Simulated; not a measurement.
# Sc3Ag3In3, r2SCAN: a self-consistent calculation at fixed positions

Program: an electronic-structure code (development build), plane waves with its own PAW datasets. The cell is a known structure type with other elements put in, at an estimated volume, with no exact symmetry. It was generated, and needn't be a real material.

## Input

Lengths are in Å, energies in eV and positions fractional. Keys for the starting density, mixing and convergence are left out.

```yaml
crystal:
  lattice:
    - [3.45914258, 6.09943797, 0.0693637]
    - [-3.54964828, 6.15169145, -0.08155244]
    - [0.09246285, -0.00431195, 4.3555526]
  atoms:
    - { symbol: Sc, position: [0.536844, 0.44256, 0.479393] }
    - { symbol: Sc, position: [0.425495, 0.990666, 0.48027] }
    - { symbol: Sc, position: [0.991964, 0.592576, 0.461577] }
    - { symbol: Ag, position: [0.283519, 0.746238, 0.98832] }
    - { symbol: Ag, position: [0.743895, 0.01429, 0.044184] }
    - { symbol: Ag, position: [0.999914, 0.244606, 0.965164] }
    - { symbol: In, position: [0.648857, 0.691664, 0.970486] }
    - { symbol: In, position: [0.311154, 0.361628, 0.968215] }
    - { symbol: In, position: [0.982038, 0.947935, 0.528479] }
kpoints:
  mp_grid: { grid: [3, 3, 4], shift: [0.0, 0.5, 0.5] }
magnetization:
  spin_polarized: false
scf:
  occupations: { method: gaussian, width: 0.0188 }
  lower_state_search: "off"
hamiltonian:
  pseudopotentials: { kind: paw }
  xc: r2scan
basis:
  ecutwfc: 500
```

## Result

- Free energy: -46070.4080 eV per cell, -5118.9342 eV per atom (its zero depends on the PAW datasets)
- Energy extrapolated to zero smearing: -46070.4076 eV per cell
- Valence electrons: 129
- k-points at the start of the run: 18
- Spin: not polarised

Electrons near each atom are the smooth valence density's integral over a sphere (radii in Å: Sc 1.40, Ag 1.40, In 1.40). The spheres may overlap, only waves up to 11 Å⁻¹ are summed, and the values aren't ionic charges.

| Atom | Electrons |
|---|---|
| Sc 1 | 9.38 |
| Sc 2 | 9.36 |
| Sc 3 | 9.53 |
| Ag 4 | 18.37 |
| Ag 5 | 18.26 |
| Ag 6 | 18.09 |
| In 7 | 11.85 |
| In 8 | 11.77 |
| In 9 | 11.73 |

Long-wave Fourier components of the smooth valence density, as its integral over the cell times exp(-iG·r), in electrons:

| h k l | d, Å | Re | Im |
|---|---|---|---|
| 1 1 0 | 6.125 | 10.2 | 3.31 |
| 0 1 0 | 6.119 | 9.28 | 6.34 |
| 1 0 0 | 6.042 | 5.04 | -1.33 |
| 0 0 1 | 4.353 | 31.1 | 1.75 |
| 0 1 -1 | 3.612 | 0.67 | -1.42 |
| 1 0 1 | 3.594 | 4.73 | 1.98 |
| 1 1 -1 | 3.550 | -3.02 | -9.04 |
| 1 2 0 | 3.550 | 4.40 | 15.6 |
| 1 1 1 | 3.545 | 10.7 | -5.05 |
| 2 1 0 | 3.505 | -3.82 | -10.9 |
| 1 -1 0 | 3.502 | 3.74 | 23.4 |
| 0 1 1 | 3.485 | 4.06 | -6.48 |
| 1 0 -1 | 3.473 | -4.99 | -3.80 |
| 2 2 0 | 3.062 | -4.13 | 3.92 |

This state isn't known to be the ground state.
